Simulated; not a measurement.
# Zn8Sr4Sb8, PBE: a self-consistent calculation at fixed positions

Program: an electronic-structure code (development build), plane waves with its own PAW datasets. The cell is strained, with displaced atoms. It was generated, and needn't be a real material.

## Input

Lengths are in Å, energies in eV and positions fractional. Keys for the starting density, mixing and convergence are left out.

```yaml
crystal:
  lattice:
    - [6.893947, 4.129444, 0.02346]
    - [-4.509684, 8.109444, 0.07494]
    - [-0.012011, 0.067254, 7.813331]
  atoms:
    - { symbol: Zn, position: [0.187721, 0.258573, 0.628067] }
    - { symbol: Zn, position: [0.154801, 0.758614, 0.629556] }
    - { symbol: Zn, position: [0.663344, 0.975703, 0.6566] }
    - { symbol: Zn, position: [0.653834, 0.498673, 0.657017] }
    - { symbol: Zn, position: [0.324724, 0.517461, 0.382858] }
    - { symbol: Zn, position: [0.312138, 0.008736, 0.376033] }
    - { symbol: Zn, position: [0.819359, 0.228926, 0.366697] }
    - { symbol: Zn, position: [0.866047, 0.779492, 0.366684] }
    - { symbol: Sr, position: [0.981631, 0.989145, 0.032222] }
    - { symbol: Sr, position: [0.003171, 0.48334, 0.02465] }
    - { symbol: Sr, position: [0.521999, 0.749951, 0.954557] }
    - { symbol: Sr, position: [0.46482, 0.235917, 0.034146] }
    - { symbol: Sb, position: [0.176097, 0.250653, 0.274895] }
    - { symbol: Sb, position: [0.156617, 0.766719, 0.27607] }
    - { symbol: Sb, position: [0.679307, 0.006999, 0.281751] }
    - { symbol: Sb, position: [0.674731, 0.481907, 0.249317] }
    - { symbol: Sb, position: [0.28894, 0.490025, 0.754726] }
    - { symbol: Sb, position: [0.302093, 0.999287, 0.688053] }
    - { symbol: Sb, position: [0.860459, 0.258193, 0.727979] }
    - { symbol: Sb, position: [0.849185, 0.748543, 0.738311] }
kpoints:
  mp_grid: { grid: [3, 2, 3], shift: [0.0, 0.5, 0.5] }
magnetization:
  spin_polarized: false
scf:
  occupations: { method: fermi_dirac }
  lower_state_search: "off"
hamiltonian:
  pseudopotentials: { kind: paw }
  xc: pbe
basis:
  ecutwfc: 420
```

## Result

- Free energy: -92611.6921 eV per cell, -4630.5846 eV per atom (its zero depends on the PAW datasets)
- Energy extrapolated to zero smearing: -92611.6749 eV per cell
- Valence electrons: 256
- k-points at the start of the run: 9
- Spin: not polarised

Electrons near each atom are the smooth valence density's integral over a sphere (radii in Å: Zn 1.40, Sr 1.40, Sb 1.40). The spheres may overlap, only waves up to 11 Å⁻¹ are summed, and the values aren't ionic charges.

| Atom | Electrons |
|---|---|
| Zn 1 | 11.29 |
| Zn 2 | 11.22 |
| Zn 3 | 11.03 |
| Zn 4 | 10.93 |
| Zn 5 | 10.96 |
| Zn 6 | 11.32 |
| Zn 7 | 11.19 |
| Zn 8 | 11.23 |
| Sr 9 | 8.04 |
| Sr 10 | 8.05 |
| Sr 11 | 7.99 |
| Sr 12 | 8.03 |
| Sb 13 | 13.29 |
| Sb 14 | 13.30 |
| Sb 15 | 13.28 |
| Sb 16 | 13.13 |
| Sb 17 | 13.21 |
| Sb 18 | 13.30 |
| Sb 19 | 13.12 |
| Sb 20 | 13.25 |

Long-wave Fourier components of the smooth valence density, as its integral over the cell times exp(-iG·r), in electrons:

| h k l | d, Å | Re | Im |
|---|---|---|---|
| 0 1 0 | 9.273 | 4.96 | -1.30 |
| 1 0 0 | 8.032 | 12.2 | -6.14 |
| 0 0 1 | 7.812 | -40.6 | -0.23 |
| 1 1 0 | 6.170 | -1.10 | 7.06 |
| 0 1 1 | 6.023 | -15.8 | -7.11 |
| 1 -1 0 | 5.977 | 5.50 | -2.27 |
| 0 1 -1 | 5.928 | -2.98 | 5.53 |
| 1 0 1 | 5.616 | -0.25 | 7.76 |
| 1 0 -1 | 5.585 | -4.74 | 9.60 |
| 1 1 1 | 4.878 | 3.06 | -9.46 |
| 1 1 -1 | 4.807 | -10.0 | 8.26 |
| 1 -1 -1 | 4.762 | 9.76 | 1.94 |
| 1 -1 1 | 4.733 | -4.07 | 5.48 |
| 0 2 0 | 4.637 | 0.21 | 11.0 |

This state isn't known to be the ground state.
